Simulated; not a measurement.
# Sn3Hf3Pd3, RPBE: a self-consistent calculation at fixed positions

Program: an electronic-structure code (development build), plane waves with its own PAW datasets. The cell is a slab in vacuum. It was generated, and needn't be a real material.

## Input

Lengths are in Å, energies in eV and positions fractional. Keys for the starting density, mixing and convergence are left out.

```yaml
crystal:
  lattice:
    - [4.385962, 0.0, 0.0]
    - [2.24355, -3.885223, 0.0]
    - [0.0, 0.0, 27.17953442]
  atoms:
    - { symbol: Sn, position: [0.567429, 0.570021, 0.31273531] }
    - { symbol: Sn, position: [0.857055, 0.836736, 0.44554922] }
    - { symbol: Sn, position: [0.177056, 0.194025, 0.58309202] }
    - { symbol: Hf, position: [0.197756, 0.190899, 0.38582] }
    - { symbol: Hf, position: [0.54754, 0.504919, 0.51926981] }
    - { symbol: Hf, position: [0.846406, 0.841626, 0.65647287] }
    - { symbol: Pd, position: [0.551713, 0.524411, 0.41831939] }
    - { symbol: Pd, position: [0.872219, 0.854505, 0.552949] }
    - { symbol: Pd, position: [0.182271, 0.165641, 0.6872647] }
kpoints:
  mp_grid: { grid: [5, 5, 1], shift: [0.5, 0.5, 0.0] }
magnetization:
  spin_polarized: false
scf:
  occupations: { method: fermi_dirac }
  lower_state_search: "off"
hamiltonian:
  pseudopotentials: { kind: paw }
  xc: rpbe
efield:
  axis: 3
  dipole_correction: true
basis:
  ecutwfc: 420
```

## Result

- Free energy: -86242.5552 eV per cell, -9582.5061 eV per atom (its zero depends on the PAW datasets)
- Energy extrapolated to zero smearing: -86242.4554 eV per cell
- Valence electrons: 174
- k-points at the start of the run: 13
- Spin: not polarised

Electrons near each atom are the smooth valence density's integral over a sphere (radii in Å: Sn 1.40, Hf 1.40, Pd 1.40). The spheres may overlap, only waves up to 11 Å⁻¹ are summed, and the values aren't ionic charges.

| Atom | Electrons |
|---|---|
| Sn 1 | 12.09 |
| Sn 2 | 12.51 |
| Sn 3 | 12.45 |
| Hf 4 | 23.90 |
| Hf 5 | 23.93 |
| Hf 6 | 23.77 |
| Pd 7 | 17.72 |
| Pd 8 | 17.64 |
| Pd 9 | 17.28 |

Long-wave Fourier components of the smooth valence density, as its integral over the cell times exp(-iG·r), in electrons:

| h k l | d, Å | Re | Im |
|---|---|---|---|
| 0 0 1 | 27.180 | -129 | 10.7 |
| 0 0 2 | 13.590 | 36.6 | -6.16 |
| 0 0 3 | 9.060 | 25.9 | -9.48 |
| 0 0 4 | 6.795 | -25.9 | 16.2 |
| 0 0 5 | 5.436 | -1.54 | 0.31 |
| 0 0 6 | 4.530 | 8.77 | -31.5 |
| 0 1 0 | 3.885 | -0.53 | 3.25 |
| 0 0 7 | 3.883 | 10.6 | 53.4 |
| 0 1 1 | 3.846 | -1.25 | 20.7 |
| 0 1 -1 | 3.846 | 11.7 | -30.6 |
| 1 1 0 | 3.841 | -5.34 | -10.2 |
| 1 1 1 | 3.803 | -22.3 | -12.6 |
| 1 1 -1 | 3.803 | 18.1 | 19.0 |
| 1 0 0 | 3.798 | 2.35 | 7.97 |

This state isn't known to be the ground state.
